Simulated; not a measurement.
# V2O2Cl2, HSE06: a self-consistent calculation at fixed positions

Program: an electronic-structure code (development build), plane waves with its own PAW datasets. The cell is a known structure type with other elements put in, then strained and with its atoms displaced. It was generated, and needn't be a real material.

## Input

Lengths are in Å, energies in eV and positions fractional. Keys for the starting density, mixing and convergence are left out.

```yaml
crystal:
  lattice:
    - [3.711855, -0.014787, -0.012926]
    - [-0.01324, 3.307484, -0.028292]
    - [-0.028849, -0.070521, 8.431677]
  atoms:
    - { symbol: V, position: [0.26912, 0.256729, 0.132386], spin: 2.0 }
    - { symbol: V, position: [0.70403, 0.740282, 0.886465], spin: -2.0 }
    - { symbol: O, position: [0.29384, 0.691031, 0.956038] }
    - { symbol: O, position: [0.74454, 0.311769, 0.065931] }
    - { symbol: Cl, position: [0.27516, 0.804965, 0.356291] }
    - { symbol: Cl, position: [0.764214, 0.266291, 0.685566] }
kpoints:
  mp_grid: { grid: [3, 3, 1], shift: [0, 0, 0] }
magnetization:
  spin_polarized: true
scf:
  occupations: { method: cold, width: 0.0262 }
hamiltonian:
  pseudopotentials: { kind: paw }
  xc: hse06
basis:
  ecutwfc: 420
```

## Result

The hybrid ran on the mesh above. Its free energy and density were then corrected to a 5×5×2 mesh, by adding the change that a PBE run showed between the two meshes.

- Free energy: -9123.5503 eV per cell, -1520.5917 eV per atom (its zero depends on the PAW datasets)
- Valence electrons: 52
- k-points at the start of the run: 5
- Spin: collinear
- Total spin moment of the cell: about 0.0 μB

Electrons near each atom are the smooth valence density's integral over a sphere (radii in Å: V 1.40, O 0.95, Cl 1.28). The spheres may overlap, only waves up to 11 Å⁻¹ are summed, and the values aren't ionic charges. The spin moments are the program's own, from other spheres that don't overlap.

| Atom | Electrons | Spin moment, μB |
|---|---|---|
| V 1 | 12.31 | 1.46 |
| V 2 | 13.03 | -1.26 |
| O 3 | 5.90 | 0.01 |
| O 4 | 5.80 | 0.00 |
| Cl 5 | 6.22 | -0.02 |
| Cl 6 | 6.29 | 0.00 |

Long-wave Fourier components of the smooth valence density, as its integral over the cell times exp(-iG·r), in electrons:

| h k l | d, Å | Re | Im |
|---|---|---|---|
| 0 0 1 | 8.431 | 21.5 | -0.91 |
| 0 0 2 | 4.215 | 3.94 | 0.12 |
| 1 0 0 | 3.712 | -5.67 | 0.01 |
| 1 0 -1 | 3.406 | 12.0 | 1.74 |
| 1 0 1 | 3.388 | -19.6 | 1.07 |
| 0 1 0 | 3.307 | -3.53 | -0.19 |
| 0 1 -1 | 3.097 | 3.87 | 1.40 |
| 0 1 1 | 3.061 | -12.7 | -0.94 |
| 0 0 3 | 2.810 | -0.32 | -1.47 |
| 1 0 -2 | 2.795 | 3.22 | 2.22 |
| 1 0 2 | 2.776 | -6.06 | -2.67 |
| 0 1 -2 | 2.624 | 21.7 | 2.37 |
| 0 1 2 | 2.581 | -26.0 | 4.97 |
| 1 -1 0 | 2.479 | 2.36 | 1.30 |

This state isn't known to be the ground state. A hybrid can settle in a wrong state on a partly filled d or f shell, so these values are doubtful.
